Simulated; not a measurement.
# MnCo2Nb, PBE: a self-consistent calculation at fixed positions

Program: an electronic-structure code (development build), plane waves with its own PAW datasets. The cell is disordered. It was generated, and needn't be a real material.

## Input

Lengths are in Å, energies in eV and positions fractional. Keys for the starting density, mixing and convergence are left out.

```yaml
crystal:
  lattice:
    - [4.418163, -0.103275, 0.46348]
    - [0.495968, 3.221885, 0.242475]
    - [-0.088369, 0.127467, 3.567426]
  atoms:
    - { symbol: Mn, position: [0.0315, 0.379978, 0.286477] }
    - { symbol: Co, position: [0.461965, 0.541358, 0.514295] }
    - { symbol: Co, position: [0.115204, 0.939713, 0.820669] }
    - { symbol: Nb, position: [0.592431, 0.064078, 0.041357] }
kpoints:
  mp_grid: { grid: [4, 6, 5], shift: [0.5, 0.5, 0.0] }
magnetization:
  spin_polarized: false
scf:
  occupations: { method: fermi_dirac }
  lower_state_search: "off"
hamiltonian:
  pseudopotentials: { kind: paw }
  xc: pbe
basis:
  ecutwfc: 420
```

## Result

- Free energy: -18701.1296 eV per cell, -4675.2824 eV per atom (its zero depends on the PAW datasets)
- Energy extrapolated to zero smearing: -18701.0175 eV per cell
- Valence electrons: 62
- k-points at the start of the run: 60
- Spin: not polarised

Electrons near each atom are the smooth valence density's integral over a sphere (radii in Å: Mn 1.40, Co 1.39, Nb 1.40). The spheres may overlap, only waves up to 11 Å⁻¹ are summed, and the values aren't ionic charges.

| Atom | Electrons |
|---|---|
| Mn 1 | 14.94 |
| Co 2 | 17.42 |
| Co 3 | 17.34 |
| Nb 4 | 11.74 |

Long-wave Fourier components of the smooth valence density, as its integral over the cell times exp(-iG·r), in electrons:

| h k l | d, Å | Re | Im |
|---|---|---|---|
| 1 0 0 | 4.393 | 1.14 | -10.5 |
| 0 0 1 | 3.543 | -2.56 | 0.29 |
| 0 1 0 | 3.224 | -1.68 | -2.18 |
| 1 0 1 | 2.851 | 15.0 | 2.23 |
| 1 1 0 | 2.775 | 11.7 | -4.43 |
| 1 0 -1 | 2.674 | 2.09 | 3.88 |
| 0 1 1 | 2.507 | 11.1 | 12.1 |
| 1 -1 0 | 2.453 | 4.55 | 3.62 |
| 1 1 1 | 2.329 | -7.38 | 21.4 |
| 0 1 -1 | 2.278 | 29.9 | -14.3 |
| 2 0 0 | 2.196 | 19.7 | -12.6 |
| 1 1 -1 | 2.064 | -6.33 | -13.3 |
| 1 -1 -1 | 2.052 | -23.1 | -19.2 |
| 1 -1 1 | 1.983 | 4.31 | 0.76 |

This state isn't known to be the ground state.
